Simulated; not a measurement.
# O4V2Sr2, r2SCAN: a self-consistent calculation at fixed positions

Program: an electronic-structure code (development build), plane waves with its own PAW datasets. The cell is a known structure type with other elements put in, at an estimated volume. It was generated, and needn't be a real material.

## Input

Lengths are in Å, energies in eV and positions fractional. Keys for the starting density, mixing and convergence are left out.

```yaml
crystal:
  lattice:
    - [3.55420485, 0.0, 0.0]
    - [1.77710243, -8.11885103, 0.0]
    - [0.0, 0.0, -3.86465087]
  atoms:
    - { symbol: O, position: [0.942, 0.116, 0.75] }
    - { symbol: O, position: [0.058, 0.884, 0.25] }
    - { symbol: O, position: [0.181, 0.638, 0.75] }
    - { symbol: O, position: [0.819, 0.362, 0.25] }
    - { symbol: V, position: [0.062, 0.876, 0.75] }
    - { symbol: V, position: [0.938, 0.124, 0.25] }
    - { symbol: Sr, position: [0.32, 0.36, 0.75] }
    - { symbol: Sr, position: [0.68, 0.64, 0.25] }
kpoints:
  mp_grid: { grid: [5, 3, 5], shift: [0.5, 0.0, 0.0] }
magnetization:
  spin_polarized: true
scf:
  occupations: { method: gaussian, width: 0.0102 }
hamiltonian:
  pseudopotentials: { kind: paw }
  xc: r2scan
basis:
  ecutwfc: 500
```

## Result

- Free energy: -15227.6632 eV per cell, -1903.4579 eV per atom (its zero depends on the PAW datasets)
- Energy extrapolated to zero smearing: -15227.6631 eV per cell
- Valence electrons: 70
- k-points at the start of the run: 24
- Spin: collinear
- Total spin moment of the cell: about 4.9 μB

Electrons near each atom are the smooth valence density's integral over a sphere (radii in Å: O 0.95, V 1.40, Sr 1.40). The spheres may overlap, only waves up to 11 Å⁻¹ are summed, and the values aren't ionic charges. The spin moments are the program's own, from other spheres that don't overlap.

| Atom | Electrons | Spin moment, μB |
|---|---|---|
| O 1 | 5.83 | -0.02 |
| O 2 | 5.83 | -0.02 |
| O 3 | 5.77 | 0.03 |
| O 4 | 5.77 | 0.03 |
| V 5 | 12.93 | 1.57 |
| V 6 | 12.93 | 1.57 |
| Sr 7 | 8.22 | 0.02 |
| Sr 8 | 8.22 | 0.02 |

Long-wave Fourier components of the smooth valence density, as its integral over the cell times exp(-iG·r), in electrons:

| h k l | d, Å | Re | Im |
|---|---|---|---|
| 0 1 0 | 8.119 | 7.16 | 0.00 |
| 0 2 0 | 4.059 | -2.69 | 0.00 |
| 0 1 1 | 3.490 | -5.54 | 0.00 |
| 0 1 -1 | 3.490 | 5.54 | 0.00 |
| 1 0 0 | 3.472 | 25.3 | 0.00 |
| 1 1 0 | 3.472 | 25.3 | 0.00 |
| 1 2 0 | 2.971 | 10.7 | 0.00 |
| 1 -1 0 | 2.971 | 10.7 | 0.00 |
| 0 2 1 | 2.799 | -7.08 | 0.00 |
| 0 2 -1 | 2.799 | 7.08 | 0.00 |
| 0 3 0 | 2.706 | -1.17 | 0.00 |
| 1 0 1 | 2.583 | 17.2 | 0.00 |
| 1 0 -1 | 2.583 | -17.2 | 0.00 |
| 1 1 1 | 2.583 | -17.2 | 0.00 |

This state isn't known to be the ground state.
